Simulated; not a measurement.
# Bi2ONa2Pb2, PBE0: a self-consistent calculation at fixed positions

Program: an electronic-structure code (development build), plane waves with its own PAW datasets. The cell is a known structure type with other elements put in, at an estimated volume. It was generated, and needn't be a real material.

## Input

Lengths are in Å, energies in eV and positions fractional. Keys for the starting density, mixing and convergence are left out.

```yaml
crystal:
  lattice:
    - [2.813085, 4.872403, 0.0]
    - [-2.813085, 4.872403, 0.0]
    - [0.0, 0.0, 7.584836]
  atoms:
    - { symbol: Bi, position: [0.0, 0.0, 0.28] }
    - { symbol: Bi, position: [0.0, 0.0, 0.72] }
    - { symbol: O, position: [0.0, 0.0, 0.5] }
    - { symbol: Na, position: [0.3333, 0.3334, 0.5] }
    - { symbol: Na, position: [0.6667, 0.6666, 0.5] }
    - { symbol: Pb, position: [0.3333, 0.3334, 0.0] }
    - { symbol: Pb, position: [0.6667, 0.6666, 0.0] }
kpoints:
  mp_grid: { grid: [2, 2, 1], shift: [0, 0, 0] }
magnetization:
  spin_polarized: false
scf:
  occupations: { method: fermi_dirac }
hamiltonian:
  pseudopotentials: { kind: paw }
  xc: pbe0
basis:
  ecutwfc: 420
```

## Result

The hybrid ran on the mesh above. Its free energy and density were then corrected to a 4×4×3 mesh, by adding the change that a PBE run showed between the two meshes.

- Free energy: -52140.4299 eV per cell, -7448.6328 eV per atom (its zero depends on the PAW datasets)
- Valence electrons: 82
- k-points at the start of the run: 3
- Spin: not polarised

Electrons near each atom are the smooth valence density's integral over a sphere (radii in Å: Bi 1.40, O 0.95, Na 1.40, Pb 1.40). The spheres may overlap, only waves up to 11 Å⁻¹ are summed, and the values aren't ionic charges.

| Atom | Electrons |
|---|---|
| Bi 1 | 13.72 |
| Bi 2 | 13.72 |
| O 3 | 6.43 |
| Na 4 | 8.22 |
| Na 5 | 8.22 |
| Pb 6 | 11.86 |
| Pb 7 | 11.86 |

Long-wave Fourier components of the smooth valence density, as its integral over the cell times exp(-iG·r), in electrons:

| h k l | d, Å | Re | Im |
|---|---|---|---|
| 0 0 1 | 7.585 | -2.46 | 0.00 |
| 0 1 0 | 4.872 | 9.78 | 0.00 |
| 1 0 0 | 4.872 | 9.81 | 0.00 |
| 1 1 0 | 4.872 | 9.81 | 0.00 |
| 0 1 1 | 4.099 | -11.2 | 0.00 |
| 0 1 -1 | 4.099 | -11.2 | 0.00 |
| 1 0 1 | 4.099 | -11.2 | 0.00 |
| 1 0 -1 | 4.099 | -11.2 | 0.00 |
| 1 1 1 | 4.099 | -11.2 | 0.00 |
| 1 1 -1 | 4.099 | -11.2 | 0.00 |
| 0 0 2 | 3.792 | 18.6 | 0.00 |
| 0 1 2 | 2.993 | -24.3 | 0.00 |
| 0 1 -2 | 2.993 | -24.3 | 0.00 |
| 1 0 2 | 2.993 | -24.3 | 0.00 |

This state isn't known to be the ground state.
